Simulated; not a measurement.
# Ce4Co2InRe4, PBE +U: a self-consistent calculation at fixed positions

Program: an electronic-structure code (development build), plane waves with its own PAW datasets. The cell is a known structure type with other elements put in, then strained and with its atoms displaced. It was generated, and needn't be a real material.

## Input

Lengths are in Å, energies in eV and positions fractional. Keys for the starting density, mixing and convergence are left out.

```yaml
crystal:
  lattice:
    - [0.029215, 4.322654, 0.030065]
    - [7.907653, -2.107644, -0.077022]
    - [2.228352, -0.033267, -7.044183]
  atoms:
    - { symbol: Ce, position: [0.316257, 0.673633, 0.950072], spin: 1.0 }
    - { symbol: Ce, position: [0.676158, 0.311618, 0.081823], spin: -1.0 }
    - { symbol: Ce, position: [0.58123, 0.163808, 0.622447], spin: -1.0 }
    - { symbol: Ce, position: [0.41078, 0.82281, 0.391318], spin: 1.0 }
    - { symbol: Co, position: [0.220965, 0.443349, 0.368619], spin: 3.0 }
    - { symbol: Co, position: [0.790366, 0.566017, 0.630804], spin: -3.0 }
    - { symbol: In, position: [0.995263, 0.994513, 0.995631] }
    - { symbol: Re, position: [0.044431, 0.127031, 0.346305], spin: -2.0 }
    - { symbol: Re, position: [0.974578, 0.870603, 0.664889], spin: -2.0 }
    - { symbol: Re, position: [0.190316, 0.421001, 0.719446], spin: 2.0 }
    - { symbol: Re, position: [0.802374, 0.567293, 0.285469], spin: -2.0 }
kpoints:
  mp_grid: { grid: [4, 3, 3], shift: [0.5, 0.0, 0.5] }
magnetization:
  spin_polarized: true
scf:
  occupations: { method: fermi_dirac }
hamiltonian:
  pseudopotentials: { kind: paw }
  xc: pbe
  hubbard:
    sites:
      - { species: Ce, l: f, u_eff: 6.87 }
      - { species: Co, l: d, u_eff: 4.96 }
    projectors: all-electron-ortho-atomic
basis:
  ecutwfc: 420
```

## Result

- Free energy: -85611.1169 eV per cell, -7782.8288 eV per atom (its zero depends on the PAW datasets)
- Energy extrapolated to zero smearing: -85610.9253 eV per cell
- Valence electrons: 155
- k-points at the start of the run: 18
- Spin: collinear
- Total spin moment of the cell: about -0.1 μB

Electrons near each atom are the smooth valence density's integral over a sphere (radii in Å: Ce 1.40, Co 1.39, In 1.40, Re 1.40). The spheres may overlap, only waves up to 11 Å⁻¹ are summed, and the values aren't ionic charges. The spin moments are the program's own, from other spheres that don't overlap.

| Atom | Electrons | Spin moment, μB |
|---|---|---|
| Ce 1 | 9.46 | 0.99 |
| Ce 2 | 9.49 | -0.99 |
| Ce 3 | 9.43 | -0.99 |
| Ce 4 | 9.43 | 0.99 |
| Co 5 | 17.00 | 1.76 |
| Co 6 | 16.90 | -1.81 |
| In 7 | 11.51 | 0.00 |
| Re 8 | 13.67 | 0.03 |
| Re 9 | 13.69 | -0.06 |
| Re 10 | 13.61 | 0.13 |
| Re 11 | 13.73 | -0.09 |

Long-wave Fourier components of the smooth valence density, as its integral over the cell times exp(-iG·r), in electrons:

| h k l | d, Å | Re | Im |
|---|---|---|---|
| 0 1 0 | 7.534 | -22.4 | 0.55 |
| 0 0 1 | 7.026 | -26.8 | -0.30 |
| 0 1 1 | 6.179 | 3.08 | 2.19 |
| 0 1 -1 | 4.492 | 21.6 | -2.12 |
| 1 0 0 | 4.173 | 26.3 | -1.48 |
| 1 -1 0 | 4.136 | 13.5 | -0.92 |
| 0 2 1 | 3.853 | -16.9 | 0.64 |
| 0 2 0 | 3.767 | 25.3 | -1.02 |
| 1 -1 -1 | 3.728 | -13.1 | 0.36 |
| 1 0 1 | 3.708 | -8.55 | 2.75 |
| 0 1 2 | 3.645 | 19.5 | 2.31 |
| 0 0 2 | 3.513 | -9.94 | -0.14 |
| 1 0 -1 | 3.480 | 1.12 | -1.39 |
| 1 -1 1 | 3.420 | 7.44 | 1.18 |

This state isn't known to be the ground state. An open f shell has many self-consistent states, and a run often ends in a higher one.
